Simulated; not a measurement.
# Zn2Ga8, a composed functional: a self-consistent calculation at fixed positions

Program: an electronic-structure code (development build), plane waves with its own PAW datasets. The cell is a known structure type with other elements put in, at an estimated volume. It was generated, and needn't be a real material.

## Input

Lengths are in Å, energies in eV and positions fractional. Keys for the starting density, mixing and convergence are left out.

```yaml
crystal:
  lattice:
    - [5.552388, 0.0, 0.0]
    - [0.0, 6.473836, 0.0]
    - [-1.775886, 0.0, 5.142957]
  atoms:
    - { symbol: Zn, position: [0.5, 0.33737, 0.25] }
    - { symbol: Zn, position: [0.5, 0.66263, 0.75] }
    - { symbol: Ga, position: [0.2742, 0.6063, 0.0029] }
    - { symbol: Ga, position: [0.7258, 0.6063, 0.4971] }
    - { symbol: Ga, position: [0.7258, 0.3937, 0.9971] }
    - { symbol: Ga, position: [0.2742, 0.3937, 0.5029] }
    - { symbol: Ga, position: [0.2443, 0.1375, 0.0233] }
    - { symbol: Ga, position: [0.7557, 0.1375, 0.4767] }
    - { symbol: Ga, position: [0.7557, 0.8625, 0.9767] }
    - { symbol: Ga, position: [0.2443, 0.8625, 0.5233] }
kpoints:
  mp_grid: { grid: [2, 2, 2], shift: [0, 0, 0] }
magnetization:
  spin_polarized: false
scf:
  occupations: { method: cold, width: 0.1708 }
hamiltonian:
  pseudopotentials: { kind: paw }
  xc: { exchange: pbe, correlation: pbe, exx: { coeff: 0.203 } }
basis:
  ecutwfc: 420
```

## Result

The hybrid ran on the mesh above. Its free energy and density were then corrected to a 4×3×4 mesh, by adding the change that a PBE run showed between the two meshes.

- Free energy: -36894.6253 eV per cell, -3689.4625 eV per atom (its zero depends on the PAW datasets)
- Valence electrons: 128
- k-points at the start of the run: 8
- Spin: not polarised

Electrons near each atom are the smooth valence density's integral over a sphere (radii in Å: Zn 1.40, Ga 1.40). The spheres may overlap, only waves up to 11 Å⁻¹ are summed, and the values aren't ionic charges.

| Atom | Electrons |
|---|---|
| Zn 1 | 12.82 |
| Zn 2 | 12.82 |
| Ga 3 | 12.16 |
| Ga 4 | 12.16 |
| Ga 5 | 12.16 |
| Ga 6 | 12.16 |
| Ga 7 | 12.11 |
| Ga 8 | 12.11 |
| Ga 9 | 12.11 |
| Ga 10 | 12.11 |

Long-wave Fourier components of the smooth valence density, as its integral over the cell times exp(-iG·r), in electrons:

| h k l | d, Å | Re | Im |
|---|---|---|---|
| 0 1 0 | 6.474 | -17.9 | 0.00 |
| 1 0 0 | 5.248 | -26.1 | 0.00 |
| 1 1 0 | 4.077 | 16.1 | 0.00 |
| 1 -1 0 | 4.077 | 16.1 | 0.00 |
| 0 1 1 | 4.027 | -20.7 | 0.00 |
| 0 1 -1 | 4.027 | 20.7 | 0.00 |
| 1 1 -1 | 3.681 | -21.3 | 0.00 |
| 1 -1 -1 | 3.681 | 21.3 | 0.00 |
| 0 2 0 | 3.237 | -5.17 | 0.00 |
| 1 1 1 | 2.861 | 9.07 | 0.00 |
| 1 -1 1 | 2.861 | -9.07 | 0.00 |
| 1 2 0 | 2.755 | 6.00 | 0.00 |
| 1 -2 0 | 2.755 | 6.00 | 0.00 |
| 0 2 1 | 2.740 | 8.67 | 0.00 |

This state isn't known to be the ground state.
